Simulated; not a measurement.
# Re2Si4, PBEsol with spin-orbit coupling: a self-consistent calculation at fixed positions

Program: an electronic-structure code (development build), plane waves with its own PAW datasets. The cell is a known structure type with other elements put in, then strained and with its atoms displaced. It was generated, and needn't be a real material.

## Input

Lengths are in Å, energies in eV and positions fractional. Keys for the starting density, mixing and convergence are left out.

```yaml
crystal:
  lattice:
    - [1.721737, 2.941171, 0.032123]
    - [-1.749189, 2.95702, 0.025464]
    - [0.017169, 0.085734, 8.917933]
  atoms:
    - { symbol: Re, position: [0.340963, 0.311214, 0.238659], spin: 2, spin_axis: [0.00193, 0.00961, 0.99995] }
    - { symbol: Re, position: [0.56772, 0.687707, 0.760576], spin: 2, spin_axis: [0.00193, 0.00961, 0.99995] }
    - { symbol: Si, position: [0.340752, 0.293548, 0.537118] }
    - { symbol: Si, position: [0.619933, 0.724024, 0.039551] }
    - { symbol: Si, position: [0.339099, 0.359424, 0.94173] }
    - { symbol: Si, position: [0.708531, 0.714377, 0.445673] }
kpoints:
  mp_grid: { grid: [6, 6, 2], shift: [0.0, 0.0, 0.5] }
magnetization:
  noncollinear: true
  spin_orbit: true
scf:
  occupations: { method: fermi_dirac }
hamiltonian:
  pseudopotentials: { kind: paw_fr }
  xc: pbesol
basis:
  ecutwfc: 420
```

## Result

- Free energy: -24007.4342 eV per cell, -4001.2390 eV per atom (its zero depends on the PAW datasets)
- Energy extrapolated to zero smearing: -24007.3568 eV per cell
- Valence electrons: 46
- k-points at the start of the run: 72
- Spin: spinor wavefunctions, with every site's spin moment under 0.01 μB

Electrons near each atom are the smooth valence density's integral over a sphere (radii in Å: Re 1.40, Si 1.40). The spheres may overlap, only waves up to 11 Å⁻¹ are summed, and the values aren't ionic charges.

| Atom | Electrons |
|---|---|
| Re 1 | 13.54 |
| Re 2 | 13.63 |
| Si 3 | 4.19 |
| Si 4 | 4.28 |
| Si 5 | 4.43 |
| Si 6 | 4.22 |

Long-wave Fourier components of the smooth valence density, as the integral over the cell of the density times exp(-iG·r), in electrons:

| h k l | d, Å | Re | Im |
|---|---|---|---|
| 0 0 1 | 8.917 | 1.88 | 0.04 |
| 0 0 2 | 4.458 | -14.8 | 0.78 |
| 0 1 0 | 3.003 | -7.55 | 0.22 |
| 1 0 0 | 2.979 | -14.1 | -3.55 |
| 0 0 3 | 2.972 | -3.64 | 0.00 |
| 1 1 0 | 2.949 | -7.42 | -1.01 |
| 0 1 1 | 2.852 | -14.1 | -0.04 |
| 0 1 -1 | 2.841 | 12.6 | 0.47 |
| 1 0 1 | 2.837 | -9.98 | -3.39 |
| 1 1 1 | 2.816 | 13.4 | 4.06 |
| 1 0 -1 | 2.814 | 7.44 | 2.43 |
| 1 1 -1 | 2.783 | -12.6 | -4.56 |
| 0 1 2 | 2.498 | 2.57 | -0.13 |
| 1 0 2 | 2.492 | 7.13 | 2.42 |

This state isn't known to be the ground state.
